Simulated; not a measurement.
# TeTh, r2SCAN: a self-consistent calculation at fixed positions

Program: an electronic-structure code (development build), plane waves with its own PAW datasets. The cell is a known structure type with other elements put in, at an estimated volume. It was generated, and needn't be a real material.

## Input

Lengths are in Å, energies in eV and positions fractional. Keys for the starting density, mixing and convergence are left out.

```yaml
crystal:
  lattice:
    - [0.0, 3.076464, 3.076464]
    - [3.076464, 0.0, 3.076464]
    - [3.076464, 3.076464, 0.0]
  atoms:
    - { symbol: Te, position: [0.0, 0.0, 0.0] }
    - { symbol: Th, position: [0.5, 0.5, 0.5] }
kpoints:
  mp_grid: { grid: [5, 5, 5], shift: [0.0, 0.0, 0.0] }
magnetization:
  spin_polarized: false
scf:
  occupations: { method: fermi_dirac }
  lower_state_search: "off"
hamiltonian:
  pseudopotentials: { kind: paw }
  xc: r2scan
basis:
  ecutwfc: 500
```

## Result

- Free energy: -20241.5976 eV per cell, -10120.7988 eV per atom (its zero depends on the PAW datasets)
- Energy extrapolated to zero smearing: -20241.5660 eV per cell
- Valence electrons: 28
- k-points at the start of the run: 10
- Spin: not polarised

Electrons near each atom are the smooth valence density's integral over a sphere (radii in Å: Te 1.40, Th 1.40). The spheres may overlap, only waves up to 11 Å⁻¹ are summed, and the values aren't ionic charges.

| Atom | Electrons |
|---|---|
| Te 1 | 14.44 |
| Th 2 | 8.62 |

Long-wave Fourier components of the smooth valence density, as the integral over the cell of the density times exp(-iG·r), in electrons:

| h k l | d, Å | Re | Im |
|---|---|---|---|
| 0 0 1 | 3.552 | 5.63 | 0.00 |
| 0 1 0 | 3.552 | 5.63 | 0.00 |
| 1 0 0 | 3.552 | 5.63 | 0.00 |
| 1 1 1 | 3.552 | 5.63 | 0.00 |
| 0 1 1 | 3.076 | 13.5 | 0.00 |
| 1 0 1 | 3.076 | 13.5 | 0.00 |
| 1 1 0 | 3.076 | 13.5 | 0.00 |
| 0 1 -1 | 2.175 | 8.20 | 0.00 |
| 1 0 -1 | 2.175 | 8.20 | 0.00 |
| 1 -1 0 | 2.175 | 8.20 | 0.00 |
| 1 1 2 | 2.175 | 8.20 | 0.00 |
| 1 2 1 | 2.175 | 8.20 | 0.00 |
| 2 1 1 | 2.175 | 8.20 | 0.00 |
| 1 -1 1 | 1.855 | 4.66 | 0.00 |

This state isn't known to be the ground state.
